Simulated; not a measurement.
# NSiC, r2SCAN: a self-consistent calculation at fixed positions

Program: an electronic-structure code (development build), plane waves with its own PAW datasets. The cell is strained, with displaced atoms. It was generated, and needn't be a real material.

## Input

Lengths are in Å, energies in eV and positions fractional. Keys for the starting density, mixing and convergence are left out.

```yaml
crystal:
  lattice:
    - [0.050397, 2.181814, 2.230549]
    - [2.17974, 0.031007, 2.249939]
    - [2.194262, 2.215726, 0.016486]
  atoms:
    - { symbol: "N", position: [0.200831, 0.297474, 0.239528] }
    - { symbol: Si, position: [0.94173, 0.103325, 0.990187] }
    - { symbol: C, position: [0.783509, 0.784599, 0.762485] }
kpoints:
  mp_grid: { grid: [7, 7, 7], shift: [0.0, 0.0, 0.0] }
magnetization:
  spin_polarized: false
scf:
  occupations: { method: fermi_dirac }
  lower_state_search: "off"
hamiltonian:
  pseudopotentials: { kind: paw }
  xc: r2scan
basis:
  ecutwfc: 500
```

## Result

- Free energy: -1268.9813 eV per cell, -422.9938 eV per atom (its zero depends on the PAW datasets)
- Energy extrapolated to zero smearing: -1268.9642 eV per cell
- Valence electrons: 13
- k-points at the start of the run: 172
- Spin: not polarised

Electrons near each atom are the smooth valence density's integral over a sphere (radii in Å: N 1.02, Si 1.40, C 1.06). The spheres may overlap, only waves up to 11 Å⁻¹ are summed, and the values aren't ionic charges.

| Atom | Electrons |
|---|---|
| N 1 | 5.16 |
| Si 2 | 6.08 |
| C 3 | 4.27 |

Long-wave Fourier components of the smooth valence density, as its integral over the cell times exp(-iG·r), in electrons:

| h k l | d, Å | Re | Im |
|---|---|---|---|
| 1 1 1 | 2.569 | -0.55 | 1.01 |
| 0 0 1 | 2.543 | 0.99 | -0.83 |
| 0 1 0 | 2.520 | 0.03 | -1.21 |
| 1 0 0 | 2.490 | 1.79 | -0.54 |
| 1 1 0 | 2.232 | -3.71 | 0.55 |
| 1 0 1 | 2.183 | -3.60 | -0.27 |
| 0 1 1 | 2.161 | -3.66 | 0.85 |
| 1 2 1 | 1.565 | 1.37 | -0.39 |
| 0 1 -1 | 1.562 | 1.61 | -0.40 |
| 2 1 1 | 1.559 | 1.35 | 0.05 |
| 1 1 2 | 1.559 | 1.47 | -0.12 |
| 1 0 -1 | 1.540 | 1.61 | 0.17 |
| 1 -1 0 | 1.513 | 1.39 | 0.51 |
| 2 2 1 | 1.348 | -0.05 | -0.46 |

This state isn't known to be the ground state.
